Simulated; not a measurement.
# Hf2Au, revPBE: a self-consistent calculation at fixed positions

Program: an electronic-structure code (development build), plane waves with its own PAW datasets. The cell is strained, with displaced atoms. It was generated, and needn't be a real material.

## Input

Lengths are in Å, energies in eV and positions fractional. Keys for the starting density, mixing and convergence are left out.

```yaml
crystal:
  lattice:
    - [-0.00336, 3.218848, -0.002721]
    - [3.225308, -0.00336, 0.001552]
    - [1.608187, 1.61263, -5.798725]
  atoms:
    - { symbol: Hf, position: [0.305724, 0.345483, 0.313967] }
    - { symbol: Hf, position: [0.671684, 0.659005, 0.66379] }
    - { symbol: Au, position: [0.995709, 0.983502, 0.021433] }
kpoints:
  mp_grid: { grid: [6, 6, 3], shift: [0.0, 0.0, 0.0] }
magnetization:
  spin_polarized: false
scf:
  occupations: { method: fermi_dirac, width: 0.0918 }
  lower_state_search: "off"
hamiltonian:
  pseudopotentials: { kind: paw }
  xc: revpbe
basis:
  ecutwfc: 420
```

## Result

- Free energy: -44620.9310 eV per cell, -14873.6437 eV per atom (its zero depends on the PAW datasets)
- Energy extrapolated to zero smearing: -44620.9165 eV per cell
- Valence electrons: 71
- k-points at the start of the run: 56
- Spin: not polarised

Electrons near each atom are the smooth valence density's integral over a sphere (radii in Å: Hf 1.40, Au 1.40). The spheres may overlap, only waves up to 11 Å⁻¹ are summed, and the values aren't ionic charges.

| Atom | Electrons |
|---|---|
| Hf 1 | 24.07 |
| Hf 2 | 23.95 |
| Au 3 | 18.01 |

Long-wave Fourier components of the smooth valence density, as its integral over the cell times exp(-iG·r), in electrons:

| h k l | d, Å | Re | Im |
|---|---|---|---|
| 0 0 1 | 5.798 | -4.52 | -3.69 |
| 0 1 0 | 3.108 | -7.60 | 1.51 |
| 0 1 1 | 3.107 | -5.31 | -1.32 |
| 1 0 1 | 3.103 | -10.0 | -4.42 |
| 1 0 0 | 3.100 | -2.38 | -0.74 |
| 0 0 2 | 2.899 | -8.66 | -5.82 |
| 0 1 -1 | 2.478 | 39.0 | -0.24 |
| 1 0 2 | 2.476 | 38.0 | 3.84 |
| 0 1 2 | 2.475 | 39.1 | 2.18 |
| 1 0 -1 | 2.471 | 39.3 | 1.56 |
| 1 -1 0 | 2.281 | 35.9 | 1.68 |
| 1 1 1 | 2.276 | 36.0 | 3.46 |
| 1 -1 1 | 2.124 | -0.15 | -2.82 |
| 1 -1 -1 | 2.121 | -7.63 | 0.20 |

This state isn't known to be the ground state.
